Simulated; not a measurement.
# RhO2F, PBE: a self-consistent calculation at fixed positions

Program: an electronic-structure code (development build), plane waves with its own PAW datasets. The system is an isolated atom, molecule or cluster in a periodic box.

## Input

Lengths are in Å, energies in eV and positions fractional. Keys for the starting density, mixing and convergence are left out.

```yaml
crystal:
  lattice:
    - [12.158575, 0.0, 0.0]
    - [0.0, 12.190862, 0.0]
    - [0.0, 0.0, 10.892457]
  atoms:
    - { symbol: Rh, position: [0.513884966, 0.514358612, 0.440855001], spin: 1 }
    - { symbol: O, position: [0.468443881, 0.3939011, 0.504650477] }
    - { symbol: O, position: [0.605052872, 0.574401153, 0.559144999] }
    - { symbol: F, position: [0.394947128, 0.6060989, 0.44336573] }
kpoints:
  mp_grid: { grid: [1, 1, 1], shift: [0.0, 0.0, 0.0] }
magnetization:
  spin_polarized: true
scf:
  occupations: { method: fermi_dirac, width: 0.0224 }
hamiltonian:
  pseudopotentials: { kind: paw }
  xc: pbe
basis:
  ecutwfc: 420
```

## Result

- Free energy: -8338.3634 eV per cell, -2084.5908 eV per atom (its zero depends on the PAW datasets)
- Energy extrapolated to zero smearing: -8338.3634 eV per cell
- Valence electrons: 36
- k-points at the start of the run: 1
- Spin: collinear
- Total spin moment of the cell: about 2.0 μB

Electrons near each atom are the smooth valence density's integral over a sphere (radii in Å: Rh 1.40, O 0.95, F 0.96). The spheres may overlap, only waves up to 11 Å⁻¹ are summed, and the values aren't ionic charges. The spin moments are the program's own, from other spheres that don't overlap.

| Atom | Electrons | Spin moment, μB |
|---|---|---|
| Rh 1 | 16.96 | 0.56 |
| O 2 | 5.53 | 0.39 |
| O 3 | 5.39 | 0.52 |
| F 4 | 6.67 | 0.04 |

Long-wave Fourier components of the smooth valence density, as its integral over the cell times exp(-iG·r), in electrons:

| h k l | d, Å | Re | Im |
|---|---|---|---|
| 0 1 0 | 12.191 | -31.5 | 4.79 |
| 1 0 0 | 12.159 | -32.1 | -0.41 |
| 0 0 1 | 10.893 | -32.9 | -5.76 |
| 1 1 0 | 8.609 | 28.5 | -3.62 |
| 1 -1 0 | 8.609 | 28.1 | 2.95 |
| 0 1 1 | 8.123 | 29.9 | 1.20 |
| 0 1 -1 | 8.123 | 27.7 | -9.46 |
| 1 0 1 | 8.113 | 27.1 | 6.03 |
| 1 0 -1 | 8.113 | 31.7 | -5.01 |
| 1 1 1 | 6.754 | -25.2 | -3.67 |
| 1 1 -1 | 6.754 | -26.8 | 9.59 |
| 1 -1 1 | 6.754 | -23.0 | -6.28 |
| 1 -1 -1 | 6.754 | -28.5 | 1.12 |
| 0 2 0 | 6.095 | 20.5 | -8.16 |

This state isn't known to be the ground state.
